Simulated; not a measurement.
# Te2Sm2, r2SCAN: a self-consistent calculation at fixed positions

Program: an electronic-structure code (development build), plane waves with its own PAW datasets. The cell matches entry 1541182 of the Crystallography Open Database, at 0.981 times its volume per atom.

## Input

Lengths are in Å, energies in eV and positions fractional. Keys for the starting density, mixing and convergence are left out.

```yaml
crystal:
  lattice:
    - [3.27371, 6.54742, 3.27371]
    - [3.27371, 0.0, 3.27371]
    - [-3.27371, 0.0, 3.27371]
  atoms:
    - { symbol: Te, position: [0.0, 0.5, 0.5], spin: 0.0 }
    - { symbol: Te, position: [0.5, 0.5, 0.0], spin: 0.0 }
    - { symbol: Sm, position: [0.0, 0.0, 0.0], spin: 5.0 }
    - { symbol: Sm, position: [0.5, 0.0, 0.5], spin: 5.0 }
kpoints:
  mp_grid: { grid: [3, 5, 4], shift: [0.0, 0.5, 0.0] }
magnetization:
  spin_polarized: true
  magnetic_field: 176.42
scf:
  occupations: { method: fermi_dirac }
hamiltonian:
  pseudopotentials: { kind: paw }
  xc: r2scan
basis:
  ecutwfc: 500
```

## Result

- Free energy: -30514.0657 eV per cell, -7628.5164 eV per atom (its zero depends on the PAW datasets)
- Energy extrapolated to zero smearing: -30514.0036 eV per cell
- Valence electrons: 64
- k-points at the start of the run: 24
- Spin: collinear
- Total spin moment of the cell: about 11.9 μB

Electrons near each atom are the smooth valence density's integral over a sphere (radii in Å: Te 1.40, Sm 1.40). The spheres may overlap, only waves up to 11 Å⁻¹ are summed, and the values aren't ionic charges. The spin moments are the program's own, from other spheres that don't overlap.

| Atom | Electrons | Spin moment, μB |
|---|---|---|
| Te 1 | 14.26 | -0.07 |
| Te 2 | 14.26 | -0.07 |
| Sm 3 | 13.72 | 5.81 |
| Sm 4 | 13.72 | 5.81 |

Long-wave Fourier components of the smooth valence density, as its integral over the cell times exp(-iG·r), in electrons:

| h k l | d, Å | Re | Im |
|---|---|---|---|
| 0 1 0 | 3.780 | -1.47 | 0.00 |
| 1 0 1 | 3.780 | -1.47 | 0.00 |
| 1 0 -1 | 3.780 | -1.47 | 0.00 |
| 2 1 0 | 3.780 | -1.47 | 0.00 |
| 1 1 1 | 3.274 | 39.3 | 0.00 |
| 1 1 -1 | 3.274 | 39.3 | 0.00 |
| 2 0 0 | 3.274 | 39.3 | 0.00 |
| 0 0 2 | 2.315 | 27.5 | 0.00 |
| 1 -1 1 | 2.315 | 27.5 | 0.00 |
| 1 -1 -1 | 2.315 | 27.5 | 0.00 |
| 2 2 0 | 2.315 | 27.5 | 0.00 |
| 3 1 1 | 2.315 | 27.5 | 0.00 |
| 3 1 -1 | 2.315 | 27.5 | 0.00 |
| 0 1 2 | 1.974 | -1.26 | 0.00 |

This state isn't known to be the ground state. An open f shell has many self-consistent states, and a run often ends in a higher one.
